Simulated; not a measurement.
# Os2Co2C4O12, PBE +U: a self-consistent calculation at fixed positions

Program: an electronic-structure code (development build), plane waves with its own PAW datasets. The cell is a known structure type with other elements put in, at an estimated volume. It was generated, and needn't be a real material.

## Input

Lengths are in Å, energies in eV and positions fractional. Keys for the starting density, mixing and convergence are left out.

```yaml
crystal:
  lattice:
    - [0.0, 7.87421481, 0.0]
    - [4.5461875, 0.0, 0.0]
    - [0.0, -2.62473794, 5.0987665]
  atoms:
    - { symbol: Os, position: [0.0, 0.0, 0.0], spin: 2.0 }
    - { symbol: Os, position: [0.5, 0.5, 0.0], spin: -2.0 }
    - { symbol: Co, position: [0.0, 0.5, 0.5], spin: 3.0 }
    - { symbol: Co, position: [0.5, 0.0, 0.5], spin: -3.0 }
    - { symbol: C, position: [0.24327, 0.0, 0.72981], spin: 0.0 }
    - { symbol: C, position: [0.74327, 0.5, 0.72981], spin: 0.0 }
    - { symbol: C, position: [0.25673, 0.5, 0.27019], spin: 0.0 }
    - { symbol: C, position: [0.75673, 0.0, 0.27019], spin: 0.0 }
    - { symbol: O, position: [0.2256, 0.2633, 0.7329], spin: 0.0 }
    - { symbol: O, position: [0.7256, 0.7633, 0.7329], spin: 0.0 }
    - { symbol: O, position: [0.3853, 0.8964, 0.7329], spin: 0.0 }
    - { symbol: O, position: [0.8853, 0.3964, 0.7329], spin: 0.0 }
    - { symbol: O, position: [0.122, 0.8403, 0.7329], spin: 0.0 }
    - { symbol: O, position: [0.622, 0.3403, 0.7329], spin: 0.0 }
    - { symbol: O, position: [0.2744, 0.2367, 0.2671], spin: 0.0 }
    - { symbol: O, position: [0.7744, 0.7367, 0.2671], spin: 0.0 }
    - { symbol: O, position: [0.1147, 0.6036, 0.2671], spin: 0.0 }
    - { symbol: O, position: [0.6147, 0.1036, 0.2671], spin: 0.0 }
    - { symbol: O, position: [0.378, 0.6597, 0.2671], spin: 0.0 }
    - { symbol: O, position: [0.878, 0.1597, 0.2671], spin: 0.0 }
kpoints:
  mp_grid: { grid: [3, 4, 4], shift: [0.0, 0.0, 0.0] }
magnetization:
  spin_polarized: true
scf:
  occupations: { method: fermi_dirac, width: 0.1117 }
hamiltonian:
  pseudopotentials: { kind: paw }
  xc: pbe
  hubbard:
    projectors: all-electron-ortho-atomic
    sites:
      - { species: Co, l: d, u_eff: 1.01 }
      - { species: O, l: p, u_eff: 5.18 }
basis:
  ecutwfc: 420
```

## Result

- Free energy: -40787.5861 eV per cell, -2039.3793 eV per atom (its zero depends on the PAW datasets)
- Energy extrapolated to zero smearing: -40787.5273 eV per cell
- Valence electrons: 154
- k-points at the start of the run: 26
- Spin: collinear
- Total spin moment of the cell: about 0.0 μB

Electrons near each atom are the smooth valence density's integral over a sphere (radii in Å: Os 1.40, Co 1.39, C 1.06, O 0.95). The spheres may overlap, only waves up to 11 Å⁻¹ are summed, and the values aren't ionic charges. The spin moments are the program's own, from other spheres that don't overlap.

| Atom | Electrons | Spin moment, μB |
|---|---|---|
| Os 1 | 14.44 | 0.00 |
| Os 2 | 14.44 | 0.00 |
| Co 3 | 17.03 | 2.48 |
| Co 4 | 17.03 | -2.48 |
| C 5 | 6.99 | 0.00 |
| C 6 | 6.99 | 0.00 |
| C 7 | 6.99 | 0.00 |
| C 8 | 6.99 | 0.00 |
| O 9 | 6.18 | 0.03 |
| O 10 | 6.18 | -0.03 |
| O 11 | 6.18 | -0.02 |
| O 12 | 6.18 | 0.02 |
| O 13 | 6.18 | 0.02 |
| O 14 | 6.18 | -0.02 |
| O 15 | 6.18 | -0.03 |
| O 16 | 6.18 | 0.03 |
| O 17 | 6.18 | 0.02 |
| O 18 | 6.18 | -0.02 |
| O 19 | 6.18 | -0.02 |
| O 20 | 6.18 | 0.02 |

Long-wave Fourier components of the smooth valence density, as its integral over the cell times exp(-iG·r), in electrons:

| h k l | d, Å | Re | Im |
|---|---|---|---|
| 0 0 1 | 5.099 | -12.7 | 0.00 |
| 1 1 0 | 3.813 | -9.61 | 0.00 |
| 1 -1 0 | 3.813 | -9.61 | 0.00 |
| 2 0 -1 | 3.813 | -9.61 | 0.00 |
| 1 1 -1 | 3.501 | 22.9 | 0.00 |
| 1 -1 -1 | 3.501 | 22.9 | 0.00 |
| 2 0 0 | 3.501 | 22.9 | 0.00 |
| 1 1 1 | 2.743 | 61.3 | 0.00 |
| 1 -1 1 | 2.743 | 61.3 | 0.00 |
| 2 0 -2 | 2.743 | 61.3 | 0.00 |
| 0 0 2 | 2.549 | -15.2 | 0.00 |
| 1 1 -2 | 2.416 | -0.75 | 0.00 |
| 1 -1 -2 | 2.416 | -0.75 | 0.00 |
| 2 0 1 | 2.416 | -0.75 | 0.00 |

This state isn't known to be the ground state.
